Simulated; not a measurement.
# SnTl2Cl6, a composed functional: a self-consistent calculation at fixed positions

Program: an electronic-structure code (development build), plane waves with its own PAW datasets. The cell is disordered. It was generated, and needn't be a real material.

## Input

Lengths are in Å, energies in eV and positions fractional. Keys for the starting density, mixing and convergence are left out.

```yaml
crystal:
  lattice:
    - [6.518276, -0.256884, -0.026515]
    - [-0.362316, 5.988609, -0.454509]
    - [0.710816, 1.457388, 6.909059]
  atoms:
    - { symbol: Sn, position: [0.105424, 0.874109, 0.506082] }
    - { symbol: Tl, position: [0.475853, 0.281962, 0.231689] }
    - { symbol: Tl, position: [0.023347, 0.016061, 0.989939] }
    - { symbol: Cl, position: [0.738297, 0.595244, 0.868359] }
    - { symbol: Cl, position: [0.313568, 0.36185, 0.662783] }
    - { symbol: Cl, position: [0.50904, 0.989063, 0.851456] }
    - { symbol: Cl, position: [0.043033, 0.492969, 0.157698] }
    - { symbol: Cl, position: [0.875374, 0.301726, 0.597159] }
    - { symbol: Cl, position: [0.636065, 0.697228, 0.456365] }
kpoints:
  mp_grid: { grid: [3, 3, 3], shift: [0.0, 0.5, 0.5] }
magnetization:
  spin_polarized: false
scf:
  occupations: { method: fermi_dirac, width: 0.0183 }
  lower_state_search: "off"
hamiltonian:
  pseudopotentials: { kind: paw }
  xc: { exchange: r2scan, correlation: pbe }
basis:
  ecutwfc: 500
```

## Result

- Free energy: -35455.7699 eV per cell, -3939.5300 eV per atom (its zero depends on the PAW datasets)
- Energy extrapolated to zero smearing: -35455.7668 eV per cell
- Valence electrons: 82
- k-points at the start of the run: 14
- Spin: not polarised

Electrons near each atom are the smooth valence density's integral over a sphere (radii in Å: Sn 1.40, Tl 1.40, Cl 1.28). The spheres may overlap, only waves up to 11 Å⁻¹ are summed, and the values aren't ionic charges.

| Atom | Electrons |
|---|---|
| Sn 1 | 11.66 |
| Tl 2 | 11.06 |
| Tl 3 | 11.08 |
| Cl 4 | 6.03 |
| Cl 5 | 6.07 |
| Cl 6 | 6.03 |
| Cl 7 | 6.14 |
| Cl 8 | 6.06 |
| Cl 9 | 6.11 |

Long-wave Fourier components of the smooth valence density, as its integral over the cell times exp(-iG·r), in electrons:

| h k l | d, Å | Re | Im |
|---|---|---|---|
| 0 0 1 | 7.005 | -2.59 | 1.54 |
| 1 0 0 | 6.458 | 6.59 | -2.39 |
| 0 1 0 | 5.933 | 3.91 | -4.35 |
| 1 0 1 | 5.008 | -2.37 | 6.31 |
| 0 1 1 | 4.862 | -0.42 | -1.04 |
| 1 -1 0 | 4.633 | 12.3 | -15.5 |
| 1 0 -1 | 4.524 | 4.15 | 0.52 |
| 0 1 -1 | 4.253 | 8.02 | -10.4 |
| 1 1 0 | 4.145 | 4.00 | 0.49 |
| 1 -1 -1 | 3.923 | 7.67 | 2.60 |
| 1 1 1 | 3.846 | 4.00 | -0.30 |
| 1 -1 1 | 3.808 | -4.68 | 2.67 |
| 0 0 2 | 3.502 | 9.04 | -2.68 |
| 1 1 -1 | 3.341 | -14.6 | 1.35 |

This state isn't known to be the ground state.
